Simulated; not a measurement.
# Mg2Si2Ce, PBE0: a self-consistent calculation at fixed positions

Program: an electronic-structure code (development build), plane waves with its own PAW datasets. The cell matches entry 1528260 of the Crystallography Open Database, at 0.966 times its volume per atom.

## Input

Lengths are in Å, energies in eV and positions fractional. Keys for the starting density, mixing and convergence are left out.

```yaml
crystal:
  lattice:
    - [4.20061033, 0.0, 0.0]
    - [0.0, 4.20061033, 0.0]
    - [0.0, 0.0, 5.69800437]
  atoms:
    - { symbol: Mg, position: [0.0, 0.5, 0.5] }
    - { symbol: Mg, position: [0.5, 0.0, 0.5] }
    - { symbol: Si, position: [0.5, 0.5, 0.24] }
    - { symbol: Si, position: [0.5, 0.5, 0.76] }
    - { symbol: Ce, position: [0.0, 0.0, 0.0], spin: 1.0 }
kpoints:
  mp_grid: { grid: [4, 4, 3], shift: [0, 0, 0] }
magnetization:
  spin_polarized: true
scf:
  occupations: { method: gaussian, width: 0.0866 }
hamiltonian:
  pseudopotentials: { kind: paw }
  xc: pbe0
basis:
  ecutwfc: 420
```

## Result

- Free energy: -11700.8827 eV per cell, -2340.1765 eV per atom (its zero depends on the PAW datasets)
- Energy extrapolated to zero smearing: -11700.8817 eV per cell
- Valence electrons: 40
- k-points at the start of the run: 12
- Spin: collinear
- Total spin moment of the cell: about 1.0 μB

Electrons near each atom are the smooth valence density's integral over a sphere (radii in Å: Mg 1.40, Si 1.40, Ce 1.40). The spheres may overlap, only waves up to 11 Å⁻¹ are summed, and the values aren't ionic charges. The spin moments are the program's own, from other spheres that don't overlap.

| Atom | Electrons | Spin moment, μB |
|---|---|---|
| Mg 1 | 9.28 | 0.00 |
| Mg 2 | 9.28 | 0.00 |
| Si 3 | 3.41 | 0.00 |
| Si 4 | 3.41 | 0.00 |
| Ce 5 | 9.22 | 1.00 |

Long-wave Fourier components of the smooth valence density, as its integral over the cell times exp(-iG·r), in electrons:

| h k l | d, Å | Re | Im |
|---|---|---|---|
| 0 0 1 | 5.698 | -8.43 | 0.00 |
| 0 1 0 | 4.201 | 2.70 | 0.00 |
| 1 0 0 | 4.201 | 2.70 | 0.00 |
| 0 1 1 | 3.381 | 5.29 | 0.00 |
| 0 1 -1 | 3.381 | 5.29 | 0.00 |
| 1 0 1 | 3.381 | 5.29 | 0.00 |
| 1 0 -1 | 3.381 | 5.29 | 0.00 |
| 1 1 0 | 2.970 | -7.65 | 0.00 |
| 1 -1 0 | 2.970 | -7.65 | 0.00 |
| 0 0 2 | 2.849 | 15.9 | 0.00 |
| 1 1 1 | 2.634 | 17.0 | 0.00 |
| 1 1 -1 | 2.634 | 17.0 | 0.00 |
| 1 -1 1 | 2.634 | 17.0 | 0.00 |
| 1 -1 -1 | 2.634 | 17.0 | 0.00 |

A later search on this cell and these settings reached a state 21 meV per atom lower, so the state above isn't the ground state. A hybrid can settle in a wrong state on a partly filled d or f shell, so these values are doubtful.
